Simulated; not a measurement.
# Cl8Th2, r2SCAN with spin-orbit coupling: a self-consistent calculation at fixed positions

Program: an electronic-structure code (development build), plane waves with its own PAW datasets. The cell matches entry 2311069 of the Crystallography Open Database, at 0.972 times its volume per atom.

## Input

Lengths are in Å, energies in eV and positions fractional. Keys for the starting density, mixing and convergence are left out.

```yaml
crystal:
  lattice:
    - [-4.196106, 4.196106, 3.698397]
    - [4.196106, -4.196106, 3.698397]
    - [4.196106, 4.196106, -3.698397]
  atoms:
    - { symbol: Cl, position: [0.196, 0.916, 0.28] }
    - { symbol: Cl, position: [0.666, 0.886, 0.22] }
    - { symbol: Cl, position: [0.636, 0.916, 0.72] }
    - { symbol: Cl, position: [0.666, 0.446, 0.78] }
    - { symbol: Cl, position: [0.554, 0.334, 0.22] }
    - { symbol: Cl, position: [0.084, 0.804, 0.72] }
    - { symbol: Cl, position: [0.114, 0.334, 0.78] }
    - { symbol: Cl, position: [0.084, 0.364, 0.28] }
    - { symbol: Th, position: [0.0, 0.0, 0.0] }
    - { symbol: Th, position: [0.75, 0.25, 0.5] }
kpoints:
  mp_grid: { grid: [3, 3, 3], shift: [0.0, 0.0, 0.0] }
magnetization:
  noncollinear: true
  spin_orbit: true
scf:
  occupations: { method: fermi_dirac }
hamiltonian:
  pseudopotentials: { kind: paw_fr }
  xc: r2scan
basis:
  ecutwfc: 500
```

## Result

- Free energy: -35113.5360 eV per cell, -3511.3536 eV per atom (its zero depends on the PAW datasets)
- Energy extrapolated to zero smearing: -35113.5360 eV per cell
- Valence electrons: 80
- k-points at the start of the run: 6
- Spin: spinor wavefunctions, with every site's spin moment under 0.01 μB

Electrons near each atom are the smooth valence density's integral over a sphere (radii in Å: Cl 1.28, Th 1.40). The spheres may overlap, only waves up to 11 Å⁻¹ are summed, and the values aren't ionic charges.

| Atom | Electrons |
|---|---|
| Cl 1 | 6.38 |
| Cl 2 | 6.38 |
| Cl 3 | 6.38 |
| Cl 4 | 6.38 |
| Cl 5 | 6.38 |
| Cl 6 | 6.38 |
| Cl 7 | 6.38 |
| Cl 8 | 6.38 |
| Th 9 | 8.82 |
| Th 10 | 8.82 |

Long-wave Fourier components of the smooth valence density, as its integral over the cell times exp(-iG·r), in electrons:

| h k l | d, Å | Re | Im |
|---|---|---|---|
| 0 1 0 | 5.549 | 9.36 | -9.36 |
| 0 1 -1 | 5.549 | 9.36 | 9.36 |
| 1 0 0 | 5.549 | 9.36 | 9.36 |
| 1 0 -1 | 5.549 | 9.36 | -9.36 |
| 1 -1 1 | 4.196 | 13.8 | 0.00 |
| 1 -1 -1 | 4.196 | 13.8 | 0.00 |
| 0 1 1 | 3.347 | -0.08 | -0.08 |
| 0 1 -2 | 3.347 | -0.08 | 0.08 |
| 1 0 1 | 3.347 | -0.08 | 0.08 |
| 1 0 -2 | 3.347 | -0.08 | -0.08 |
| 1 -2 0 | 3.347 | -0.08 | 0.08 |
| 1 -2 1 | 3.347 | -0.08 | -0.08 |
| 2 -1 0 | 3.347 | -0.08 | 0.08 |
| 2 -1 -1 | 3.347 | -0.08 | -0.08 |

This state isn't known to be the ground state.
